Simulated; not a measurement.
# Pd8S8, a composed functional: a self-consistent calculation at fixed positions

Program: an electronic-structure code (development build), plane waves with its own PAW datasets. The cell matches entry 1538224 of the Crystallography Open Database, at 1.006 times its volume per atom.

## Input

Lengths are in Å, energies in eV and positions fractional. Keys for the starting density, mixing and convergence are left out.

```yaml
crystal:
  lattice:
    - [6.4425239, 0.0, 0.0]
    - [0.0, 6.4425239, 0.0]
    - [0.0, 0.0, 6.62240988]
  atoms:
    - { symbol: Pd, position: [0.475, 0.25, 0.0] }
    - { symbol: Pd, position: [0.75, 0.475, 0.5] }
    - { symbol: Pd, position: [0.525, 0.75, 0.0] }
    - { symbol: Pd, position: [0.25, 0.525, 0.5] }
    - { symbol: Pd, position: [0.0, 0.0, 0.25] }
    - { symbol: Pd, position: [0.0, 0.0, 0.75] }
    - { symbol: Pd, position: [0.0, 0.5, 0.0] }
    - { symbol: Pd, position: [0.5, 0.0, 0.5] }
    - { symbol: S, position: [0.2, 0.32, 0.22] }
    - { symbol: S, position: [0.68, 0.2, 0.72] }
    - { symbol: S, position: [0.8, 0.68, 0.22] }
    - { symbol: S, position: [0.32, 0.8, 0.72] }
    - { symbol: S, position: [0.8, 0.68, 0.78] }
    - { symbol: S, position: [0.32, 0.8, 0.28] }
    - { symbol: S, position: [0.2, 0.32, 0.78] }
    - { symbol: S, position: [0.68, 0.2, 0.28] }
kpoints:
  mp_grid: { grid: [3, 3, 3], shift: [0.0, 0.0, 0.5] }
magnetization:
  spin_polarized: false
scf:
  occupations: { method: fermi_dirac, width: 0.135 }
  lower_state_search: "off"
hamiltonian:
  pseudopotentials: { kind: paw }
  xc:
    exchange: { pbe: { weight: 1.0, kappa: 0.668, mu: 0.2414 } }
    correlation: pbe
basis:
  ecutwfc: 420
```

## Result

- Free energy: -63128.3979 eV per cell, -3945.5249 eV per atom (its zero depends on the PAW datasets)
- Energy extrapolated to zero smearing: -63128.3207 eV per cell
- Valence electrons: 192
- k-points at the start of the run: 6
- Spin: not polarised

Electrons near each atom are the smooth valence density's integral over a sphere (radii in Å: Pd 1.40, S 1.32). The spheres may overlap, only waves up to 11 Å⁻¹ are summed, and the values aren't ionic charges.

| Atom | Electrons |
|---|---|
| Pd 1 | 17.55 |
| Pd 2 | 17.55 |
| Pd 3 | 17.55 |
| Pd 4 | 17.55 |
| Pd 5 | 17.26 |
| Pd 6 | 17.26 |
| Pd 7 | 17.74 |
| Pd 8 | 17.74 |
| S 9 | 5.59 |
| S 10 | 5.59 |
| S 11 | 5.59 |
| S 12 | 5.59 |
| S 13 | 5.59 |
| S 14 | 5.59 |
| S 15 | 5.59 |
| S 16 | 5.59 |

Long-wave Fourier components of the smooth valence density, as its integral over the cell times exp(-iG·r), in electrons:

| h k l | d, Å | Re | Im |
|---|---|---|---|
| 0 1 0 | 6.442 | -1.88 | 0.00 |
| 1 0 0 | 6.442 | -1.88 | 0.00 |
| 0 1 1 | 4.618 | -2.68 | 0.00 |
| 0 1 -1 | 4.618 | -2.68 | 0.00 |
| 1 0 1 | 4.618 | 2.68 | 0.00 |
| 1 0 -1 | 4.618 | 2.68 | 0.00 |
| 1 1 0 | 4.556 | -4.32 | 0.00 |
| 1 -1 0 | 4.556 | -4.32 | 0.00 |
| 1 1 1 | 3.753 | -12.8 | 0.00 |
| 1 1 -1 | 3.753 | -12.8 | 0.00 |
| 1 -1 1 | 3.753 | 12.8 | 0.00 |
| 1 -1 -1 | 3.753 | 12.8 | 0.00 |
| 0 0 2 | 3.311 | 27.8 | 0.00 |
| 0 2 0 | 3.221 | 31.3 | 0.00 |

This state isn't known to be the ground state.
